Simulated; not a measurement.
# Cd2Cl2OH2, r2SCAN: a self-consistent calculation at fixed positions

Program: an electronic-structure code (development build), plane waves with its own PAW datasets. The cell is a crystal's, with a point defect. It was generated, and needn't be a real material.

## Input

Lengths are in Å, energies in eV and positions fractional. Keys for the starting density, mixing and convergence are left out.

```yaml
crystal:
  lattice:
    - [1.897876, 3.253468, -0.04381]
    - [-1.847257, 3.224244, -0.162274]
    - [0.332413, -0.333868, 10.646061]
  atoms:
    - { symbol: Cd, position: [0.326298, 0.339557, 0.994437] }
    - { symbol: Cd, position: [0.651965, 0.680976, 0.497258] }
    - { symbol: Cl, position: [0.326741, 0.334408, 0.342427] }
    - { symbol: Cl, position: [0.648941, 0.694835, 0.838383] }
    - { symbol: O, position: [0.990515, 0.017064, 0.101625] }
    - { symbol: H, position: [0.006141, 0.012788, 0.998185] }
    - { symbol: H, position: [0.013562, 0.977175, 0.500731] }
kpoints:
  mp_grid: { grid: [6, 6, 2], shift: [0.5, 0.0, 0.5] }
magnetization:
  spin_polarized: false
scf:
  occupations: { method: fermi_dirac, width: 0.0389 }
  lower_state_search: "off"
hamiltonian:
  pseudopotentials: { kind: paw }
  xc: r2scan
basis:
  ecutwfc: 500
```

## Result

- Free energy: -19305.0518 eV per cell, -2757.8645 eV per atom (its zero depends on the PAW datasets)
- Energy extrapolated to zero smearing: -19305.0518 eV per cell
- Valence electrons: 62
- k-points at the start of the run: 36
- Spin: not polarised

Electrons near each atom are the smooth valence density's integral over a sphere (radii in Å: Cd 1.40, Cl 1.28, O 0.95, H 0.66). The spheres may overlap, only waves up to 11 Å⁻¹ are summed, and the values aren't ionic charges.

| Atom | Electrons |
|---|---|
| Cd 1 | 18.56 |
| Cd 2 | 18.51 |
| Cl 3 | 6.22 |
| Cl 4 | 6.21 |
| O 5 | 5.60 |
| H 6 | 0.85 |
| H 7 | 0.60 |

Long-wave Fourier components of the smooth valence density, as its integral over the cell times exp(-iG·r), in electrons:

| h k l | d, Å | Re | Im |
|---|---|---|---|
| 0 0 1 | 10.614 | 4.47 | -3.18 |
| 0 0 2 | 5.307 | 32.8 | 6.77 |
| 0 0 3 | 3.538 | -1.98 | -4.06 |
| 1 0 0 | 3.264 | -12.8 | -1.16 |
| 1 1 0 | 3.234 | -12.3 | -0.21 |
| 0 1 0 | 3.211 | -10.6 | 0.73 |
| 0 1 -1 | 3.150 | 7.63 | -18.8 |
| 1 1 -1 | 3.150 | -1.16 | 23.2 |
| 1 0 1 | 3.140 | 0.36 | -23.0 |
| 1 0 -1 | 3.099 | 9.25 | -16.5 |
| 1 1 1 | 3.040 | 7.58 | 17.0 |
| 0 1 1 | 3.003 | -2.78 | -22.9 |
| 0 1 -2 | 2.859 | -8.56 | 7.84 |
| 1 1 -2 | 2.843 | -8.29 | 8.01 |

This state isn't known to be the ground state.
